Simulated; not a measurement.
# Os2Ga3Ge, r2SCAN: a self-consistent calculation at fixed positions

Program: an electronic-structure code (development build), plane waves with its own PAW datasets. The cell is a crystal's, with a point defect. It was generated, and needn't be a real material.

## Input

Lengths are in Å, energies in eV and positions fractional. Keys for the starting density, mixing and convergence are left out.

```yaml
crystal:
  lattice:
    - [-0.015982, 4.704024, -0.017703]
    - [-0.057943, -2.368346, 4.310437]
    - [4.117484, 2.338117, -0.070978]
  atoms:
    - { symbol: Os, position: [0.001559, 0.003287, 0.005429] }
    - { symbol: Os, position: [0.239159, 0.513706, 0.532683] }
    - { symbol: Ga, position: [0.666302, 0.010446, 0.641674] }
    - { symbol: Ga, position: [0.300714, 0.983377, 0.326428] }
    - { symbol: Ga, position: [0.580723, 0.489987, 0.844385] }
    - { symbol: Ge, position: [0.932643, 0.511767, 0.156342] }
kpoints:
  mp_grid: { grid: [5, 4, 5], shift: [0.0, 0.5, 0.0] }
magnetization:
  spin_polarized: false
scf:
  occupations: { method: methfessel_paxton, width: 0.1591 }
  lower_state_search: "off"
hamiltonian:
  pseudopotentials: { kind: paw }
  xc: r2scan
basis:
  ecutwfc: 500
```

## Result

- Free energy: -38468.3678 eV per cell, -6411.3946 eV per atom (its zero depends on the PAW datasets)
- Energy extrapolated to zero smearing: -38468.3670 eV per cell
- Valence electrons: 85
- k-points at the start of the run: 50
- Spin: not polarised

Electrons near each atom are the smooth valence density's integral over a sphere (radii in Å: Os 1.40, Ga 1.40, Ge 1.40). The spheres may overlap, only waves up to 11 Å⁻¹ are summed, and the values aren't ionic charges.

| Atom | Electrons |
|---|---|
| Os 1 | 15.11 |
| Os 2 | 15.10 |
| Ga 3 | 12.64 |
| Ga 4 | 12.57 |
| Ga 5 | 12.58 |
| Ge 6 | 13.48 |

Long-wave Fourier components of the smooth valence density, as its integral over the cell times exp(-iG·r), in electrons:

| h k l | d, Å | Re | Im |
|---|---|---|---|
| 0 1 0 | 4.300 | -0.72 | 1.38 |
| 0 0 1 | 4.124 | 0.87 | 0.25 |
| 1 -1 1 | 3.713 | 0.97 | -3.96 |
| 1 0 0 | 3.712 | 4.51 | -2.62 |
| 1 -1 0 | 3.688 | -1.44 | -0.43 |
| 1 0 1 | 3.651 | 1.94 | -2.12 |
| 0 1 -1 | 3.023 | -4.37 | 1.73 |
| 0 1 1 | 2.932 | -0.19 | -3.57 |
| 1 -2 1 | 2.369 | 0.80 | -0.22 |
| 1 1 0 | 2.358 | 1.02 | -0.32 |
| 2 -1 1 | 2.352 | -1.08 | 5.40 |
| 1 -2 0 | 2.340 | 0.27 | 2.24 |
| 1 1 1 | 2.321 | -4.02 | -0.16 |
| 1 0 -1 | 2.308 | 20.7 | 22.3 |

This state isn't known to be the ground state.
